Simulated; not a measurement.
# YSbNi, r2SCAN: a self-consistent calculation at fixed positions

Program: an electronic-structure code (development build), plane waves with its own PAW datasets. The cell is a slab in vacuum. It was generated, and needn't be a real material.

## Input

Lengths are in Å, energies in eV and positions fractional. Keys for the starting density, mixing and convergence are left out.

```yaml
crystal:
  lattice:
    - [4.383811, 0.0, 0.0]
    - [2.143995, 3.803099, 0.0]
    - [0.0, 0.0, 15.763219]
  atoms:
    - { symbol: "Y", position: [0.73955, 0.72743, 0.169587] }
    - { symbol: Sb, position: [0.105347, 0.069566, 0.058261] }
    - { symbol: Ni, position: [0.406895, 0.398801, 0.108235] }
kpoints:
  mp_grid: { grid: [5, 5, 1], shift: [0.0, 0.5, 0.0] }
magnetization:
  spin_polarized: false
scf:
  occupations: { method: fermi_dirac }
  lower_state_search: "off"
hamiltonian:
  pseudopotentials: { kind: paw }
  xc: r2scan
basis:
  ecutwfc: 500
```

## Result

- Free energy: -16204.3802 eV per cell, -5401.4601 eV per atom (its zero depends on the PAW datasets)
- Energy extrapolated to zero smearing: -16204.3586 eV per cell
- Valence electrons: 44
- k-points at the start of the run: 13
- Spin: not polarised

Electrons near each atom are the smooth valence density's integral over a sphere (radii in Å: Y 1.40, Sb 1.40, Ni 1.38). The spheres may overlap, only waves up to 11 Å⁻¹ are summed, and the values aren't ionic charges.

| Atom | Electrons |
|---|---|
| Y 1 | 8.91 |
| Sb 2 | 13.21 |
| Ni 3 | 17.74 |

Long-wave Fourier components of the smooth valence density, as its integral over the cell times exp(-iG·r), in electrons:

| h k l | d, Å | Re | Im |
|---|---|---|---|
| 0 0 1 | 15.763 | 32.8 | -25.7 |
| 0 0 2 | 7.882 | 8.79 | -34.3 |
| 0 0 3 | 5.254 | -10.2 | -25.2 |
| 0 0 4 | 3.941 | -16.0 | -10.5 |
| 1 0 0 | 3.819 | -4.68 | -8.37 |
| 0 1 0 | 3.803 | -3.50 | -7.02 |
| 1 1 0 | 3.777 | 3.63 | 3.45 |
| 1 0 1 | 3.711 | -4.23 | -3.94 |
| 1 0 -1 | 3.711 | -0.22 | -14.5 |
| 0 1 1 | 3.697 | -2.72 | -2.88 |
| 0 1 -1 | 3.697 | 0.73 | -12.8 |
| 1 1 1 | 3.673 | 9.68 | 2.08 |
| 1 1 -1 | 3.673 | 0.88 | 1.17 |
| 1 0 2 | 3.437 | -3.30 | -2.26 |

This state isn't known to be the ground state.
